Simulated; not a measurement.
# S8PbMo6Se, PBE: a self-consistent calculation at fixed positions

Program: an electronic-structure code (development build), plane waves with its own PAW datasets. The cell is a crystal's, with a point defect. It was generated, and needn't be a real material.

## Input

Lengths are in Å, energies in eV and positions fractional. Keys for the starting density, mixing and convergence are left out.

```yaml
crystal:
  lattice:
    - [4.664615, 2.73127, 3.847022]
    - [-4.795269, 2.881544, 3.89995]
    - [0.064814, -5.553737, 3.83235]
  atoms:
    - { symbol: S, position: [0.26793, 0.26119, 0.284274] }
    - { symbol: S, position: [0.804462, 0.752209, 0.741108] }
    - { symbol: S, position: [0.375456, 0.104388, 0.723797] }
    - { symbol: S, position: [0.694842, 0.39757, 0.13977] }
    - { symbol: S, position: [0.119941, 0.719889, 0.36682] }
    - { symbol: S, position: [0.577577, 0.848154, 0.279179] }
    - { symbol: S, position: [0.240382, 0.599402, 0.847468] }
    - { symbol: S, position: [0.863939, 0.282918, 0.602319] }
    - { symbol: Pb, position: [0.011561, 0.032753, 0.028604] }
    - { symbol: Mo, position: [0.213236, 0.46647, 0.544466] }
    - { symbol: Mo, position: [0.550644, 0.208498, 0.408311] }
    - { symbol: Mo, position: [0.395038, 0.558806, 0.204308] }
    - { symbol: Mo, position: [0.797111, 0.581839, 0.467795] }
    - { symbol: Mo, position: [0.456831, 0.768206, 0.557933] }
    - { symbol: Mo, position: [0.601218, 0.426089, 0.776636] }
    - { symbol: Se, position: [0.097292, 0.976116, 0.649891] }
kpoints:
  mp_grid: { grid: [3, 3, 3], shift: [0.0, 0.0, 0.5] }
magnetization:
  spin_polarized: false
scf:
  occupations: { method: fermi_dirac }
  lower_state_search: "off"
hamiltonian:
  pseudopotentials: { kind: paw }
  xc: pbe
basis:
  ecutwfc: 420
```

## Result

- Free energy: -54329.0283 eV per cell, -3395.5643 eV per atom (its zero depends on the PAW datasets)
- Energy extrapolated to zero smearing: -54328.8743 eV per cell
- Valence electrons: 162
- k-points at the start of the run: 14
- Spin: not polarised

Electrons near each atom are the smooth valence density's integral over a sphere (radii in Å: S 1.32, Pb 1.40, Mo 1.40, Se 1.40). The spheres may overlap, only waves up to 11 Å⁻¹ are summed, and the values aren't ionic charges.

| Atom | Electrons |
|---|---|
| S 1 | 6.06 |
| S 2 | 5.62 |
| S 3 | 5.60 |
| S 4 | 5.58 |
| S 5 | 5.78 |
| S 6 | 5.75 |
| S 7 | 5.50 |
| S 8 | 5.71 |
| Pb 9 | 11.91 |
| Mo 10 | 13.29 |
| Mo 11 | 13.02 |
| Mo 12 | 13.07 |
| Mo 13 | 13.15 |
| Mo 14 | 13.06 |
| Mo 15 | 12.69 |
| Se 16 | 15.39 |

Long-wave Fourier components of the smooth valence density, as its integral over the cell times exp(-iG·r), in electrons:

| h k l | d, Å | Re | Im |
|---|---|---|---|
| 0 1 0 | 6.816 | -18.0 | 3.50 |
| 0 0 1 | 6.745 | -41.2 | 8.20 |
| 1 0 0 | 6.634 | -14.0 | -10.4 |
| 0 1 -1 | 4.867 | 12.3 | -14.6 |
| 1 1 0 | 4.781 | 27.4 | -3.89 |
| 1 0 -1 | 4.736 | 8.51 | -8.79 |
| 1 -1 0 | 4.728 | 18.8 | -9.66 |
| 0 1 1 | 4.725 | 7.62 | 1.60 |
| 1 0 1 | 4.724 | 9.39 | 15.1 |
| 1 1 -1 | 3.943 | 5.97 | -6.21 |
| 1 -1 1 | 3.906 | 25.4 | 10.2 |
| 1 1 1 | 3.860 | 28.4 | 8.51 |
| 1 -1 -1 | 3.838 | 1.32 | -0.36 |
| 0 2 0 | 3.408 | 16.6 | -4.48 |

This state isn't known to be the ground state.
